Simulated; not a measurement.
# Cu2O4Ca4Br4, PBE: a self-consistent calculation at fixed positions

Program: an electronic-structure code (development build), plane waves with its own PAW datasets. The cell is a slab in vacuum. It was generated, and needn't be a real material.

## Input

Lengths are in Å, energies in eV and positions fractional. Keys for the starting density, mixing and convergence are left out.

```yaml
crystal:
  lattice:
    - [9.014723, 0.0, 0.0]
    - [0.679556, -3.820795, 0.0]
    - [0.0, 0.0, 22.45595918]
  atoms:
    - { symbol: Cu, position: [0.034159, 0.973689, 0.44334886] }
    - { symbol: Cu, position: [0.140764, 0.052798, 0.62207252] }
    - { symbol: O, position: [0.027194, 0.004087, 0.36271619] }
    - { symbol: O, position: [0.100223, 0.013181, 0.53804842] }
    - { symbol: O, position: [0.03339, 0.503812, 0.44277666] }
    - { symbol: O, position: [0.13106, 0.561934, 0.62596097] }
    - { symbol: Ca, position: [0.174322, 0.366654, 0.3510425] }
    - { symbol: Ca, position: [0.278431, 0.414039, 0.52477161] }
    - { symbol: Ca, position: [0.841473, 0.642229, 0.38002763] }
    - { symbol: Ca, position: [0.927348, 0.598808, 0.55350266] }
    - { symbol: Br, position: [0.708076, 0.186815, 0.4742086] }
    - { symbol: Br, position: [0.780894, 0.208348, 0.6489575] }
    - { symbol: Br, position: [0.383904, 0.873806, 0.41795215] }
    - { symbol: Br, position: [0.473002, 0.822576, 0.58938689] }
kpoints:
  mp_grid: { grid: [2, 5, 1], shift: [0.5, 0.0, 0.0] }
magnetization:
  spin_polarized: false
scf:
  occupations: { method: fermi_dirac }
hamiltonian:
  pseudopotentials: { kind: paw }
  xc: pbe
basis:
  ecutwfc: 420
efield:
  axis: 3
  dipole_correction: true
```

## Result

- Free energy: -33930.8626 eV per cell, -2423.6330 eV per atom (its zero depends on the PAW datasets)
- Energy extrapolated to zero smearing: -33930.7351 eV per cell
- Valence electrons: 130
- k-points at the start of the run: 5
- Spin: not polarised

Electrons near each atom are the smooth valence density's integral over a sphere (radii in Å: Cu 1.40, O 0.95, Ca 1.40, Br 1.40). The spheres may overlap, only waves up to 11 Å⁻¹ are summed, and the values aren't ionic charges.

| Atom | Electrons |
|---|---|
| Cu 1 | 19.34 |
| Cu 2 | 18.70 |
| O 3 | 5.68 |
| O 4 | 5.61 |
| O 5 | 5.70 |
| O 6 | 5.56 |
| Ca 7 | 8.60 |
| Ca 8 | 8.39 |
| Ca 9 | 8.53 |
| Ca 10 | 8.42 |
| Br 11 | 6.05 |
| Br 12 | 5.94 |
| Br 13 | 6.10 |
| Br 14 | 6.02 |

Long-wave Fourier components of the smooth valence density, as its integral over the cell times exp(-iG·r), in electrons:

| h k l | d, Å | Re | Im |
|---|---|---|---|
| 0 0 1 | 22.456 | -106 | 0.56 |
| 0 0 2 | 11.228 | 48.2 | -0.23 |
| 1 0 0 | 8.875 | 53.8 | -26.3 |
| 1 0 1 | 8.254 | -38.9 | 16.3 |
| 1 0 -1 | 8.254 | -47.5 | 25.8 |
| 0 0 3 | 7.485 | 7.52 | -2.09 |
| 1 0 2 | 6.963 | 9.02 | -0.79 |
| 1 0 -2 | 6.963 | 27.2 | -15.8 |
| 1 0 3 | 5.722 | 17.8 | -13.1 |
| 1 0 -3 | 5.722 | -5.54 | 3.44 |
| 0 0 4 | 5.614 | -34.4 | 6.42 |
| 1 0 4 | 4.745 | -25.5 | 20.0 |
| 1 0 -4 | 4.745 | -8.89 | 2.64 |
| 0 0 5 | 4.491 | 28.7 | -11.1 |

This state isn't known to be the ground state.
